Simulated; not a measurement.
# Hf2Zn4, PBE: a self-consistent calculation at fixed positions

Program: an electronic-structure code (development build), plane waves with its own PAW datasets. The cell is a slab in vacuum. It was generated, and needn't be a real material.

## Input

Lengths are in Å, energies in eV and positions fractional. Keys for the starting density, mixing and convergence are left out.

```yaml
crystal:
  lattice:
    - [5.21388, 0.0, 0.0]
    - [0.223084, -5.099663, 0.0]
    - [0.0, 0.0, 13.408665]
  atoms:
    - { symbol: Hf, position: [0.307358, 0.680074, 0.177955] }
    - { symbol: Hf, position: [0.319928, 0.181638, 0.032788] }
    - { symbol: Zn, position: [0.037509, 0.169222, 0.230967] }
    - { symbol: Zn, position: [0.792472, 0.954699, 0.102502] }
    - { symbol: Zn, position: [0.818881, 0.444182, 0.120971] }
    - { symbol: Zn, position: [0.562408, 0.179824, 0.256466] }
kpoints:
  mp_grid: { grid: [4, 4, 1], shift: [0.5, 0.5, 0.0] }
magnetization:
  spin_polarized: false
scf:
  occupations: { method: fermi_dirac }
  lower_state_search: "off"
hamiltonian:
  pseudopotentials: { kind: paw }
  xc: pbe
basis:
  ecutwfc: 420
```

## Result

- Free energy: -44713.8166 eV per cell, -7452.3028 eV per atom (its zero depends on the PAW datasets)
- Energy extrapolated to zero smearing: -44713.7059 eV per cell
- Valence electrons: 100
- k-points at the start of the run: 8
- Spin: not polarised

Electrons near each atom are the smooth valence density's integral over a sphere (radii in Å: Hf 1.40, Zn 1.40). The spheres may overlap, only waves up to 11 Å⁻¹ are summed, and the values aren't ionic charges.

| Atom | Electrons |
|---|---|
| Hf 1 | 23.75 |
| Hf 2 | 23.73 |
| Zn 3 | 11.39 |
| Zn 4 | 11.37 |
| Zn 5 | 11.40 |
| Zn 6 | 11.16 |

Long-wave Fourier components of the smooth valence density, as its integral over the cell times exp(-iG·r), in electrons:

| h k l | d, Å | Re | Im |
|---|---|---|---|
| 0 0 1 | 13.409 | 54.7 | -66.6 |
| 0 0 2 | 6.704 | -10.9 | -51.6 |
| 1 0 0 | 5.209 | -9.55 | -19.6 |
| 0 1 0 | 5.100 | 9.44 | -19.1 |
| 1 0 1 | 4.855 | -14.0 | -10.1 |
| 1 0 -1 | 4.855 | 2.92 | -17.6 |
| 0 1 1 | 4.767 | 0.64 | -13.6 |
| 0 1 -1 | 4.767 | 11.4 | -9.20 |
| 0 0 3 | 4.470 | -16.0 | -5.90 |
| 1 0 2 | 4.113 | -8.57 | -3.80 |
| 1 0 -2 | 4.113 | 2.89 | -3.37 |
| 0 1 2 | 4.059 | 11.3 | -7.81 |
| 0 1 -2 | 4.059 | 1.59 | -13.2 |
| 1 1 0 | 3.726 | 1.08 | 2.06 |

This state isn't known to be the ground state.
